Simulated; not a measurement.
# Ba2Si2Zn2, PBEsol: a self-consistent calculation at fixed positions

Program: an electronic-structure code (development build), plane waves with its own PAW datasets. The cell is strained, with displaced atoms. It was generated, and needn't be a real material.

## Input

Lengths are in Å, energies in eV and positions fractional. Keys for the starting density, mixing and convergence are left out.

```yaml
crystal:
  lattice:
    - [2.221958, 3.756251, -0.021198]
    - [-2.25929, 3.777805, -0.026252]
    - [0.011154, -0.060467, 9.670588]
  atoms:
    - { symbol: Ba, position: [0.944861, 0.041037, 0.999779] }
    - { symbol: Ba, position: [0.027233, 0.967615, 0.522824] }
    - { symbol: Si, position: [0.365147, 0.292116, 0.249195] }
    - { symbol: Si, position: [0.571046, 0.743718, 0.760841] }
    - { symbol: Zn, position: [0.359255, 0.305087, 0.762836] }
    - { symbol: Zn, position: [0.634365, 0.674207, 0.272721] }
kpoints:
  mp_grid: { grid: [5, 5, 2], shift: [0.0, 0.0, 0.5] }
magnetization:
  spin_polarized: false
scf:
  occupations: { method: gaussian, width: 0.0688 }
  lower_state_search: "off"
hamiltonian:
  pseudopotentials: { kind: paw }
  xc: pbesol
basis:
  ecutwfc: 420
```

## Result

- Free energy: -19531.4434 eV per cell, -3255.2406 eV per atom (its zero depends on the PAW datasets)
- Energy extrapolated to zero smearing: -19531.4390 eV per cell
- Valence electrons: 52
- k-points at the start of the run: 25
- Spin: not polarised

Electrons near each atom are the smooth valence density's integral over a sphere (radii in Å: Ba 1.40, Si 1.40, Zn 1.40). The spheres may overlap, only waves up to 11 Å⁻¹ are summed, and the values aren't ionic charges.

| Atom | Electrons |
|---|---|
| Ba 1 | 7.39 |
| Ba 2 | 7.38 |
| Si 3 | 3.16 |
| Si 4 | 3.36 |
| Zn 5 | 11.43 |
| Zn 6 | 11.28 |

Long-wave Fourier components of the smooth valence density, as the integral over the cell of the density times exp(-iG·r), in electrons:

| h k l | d, Å | Re | Im |
|---|---|---|---|
| 0 0 1 | 9.670 | -0.36 | 1.33 |
| 0 0 2 | 4.835 | -12.9 | 3.13 |
| 0 1 0 | 3.868 | 1.67 | -0.67 |
| 1 0 0 | 3.835 | -5.79 | -0.02 |
| 1 1 0 | 3.767 | -0.28 | -0.28 |
| 0 1 -1 | 3.602 | -12.9 | -5.97 |
| 0 1 1 | 3.581 | 13.6 | -1.72 |
| 1 0 -1 | 3.570 | -11.9 | 0.29 |
| 1 0 1 | 3.559 | 12.1 | 1.23 |
| 1 1 -1 | 3.525 | 13.4 | 2.56 |
| 1 1 1 | 3.495 | -13.3 | 1.45 |
| 0 0 3 | 3.223 | 1.63 | 1.08 |
| 0 1 -2 | 3.033 | 14.3 | 2.88 |
| 1 0 -2 | 3.011 | 19.8 | 4.81 |

This state isn't known to be the ground state.
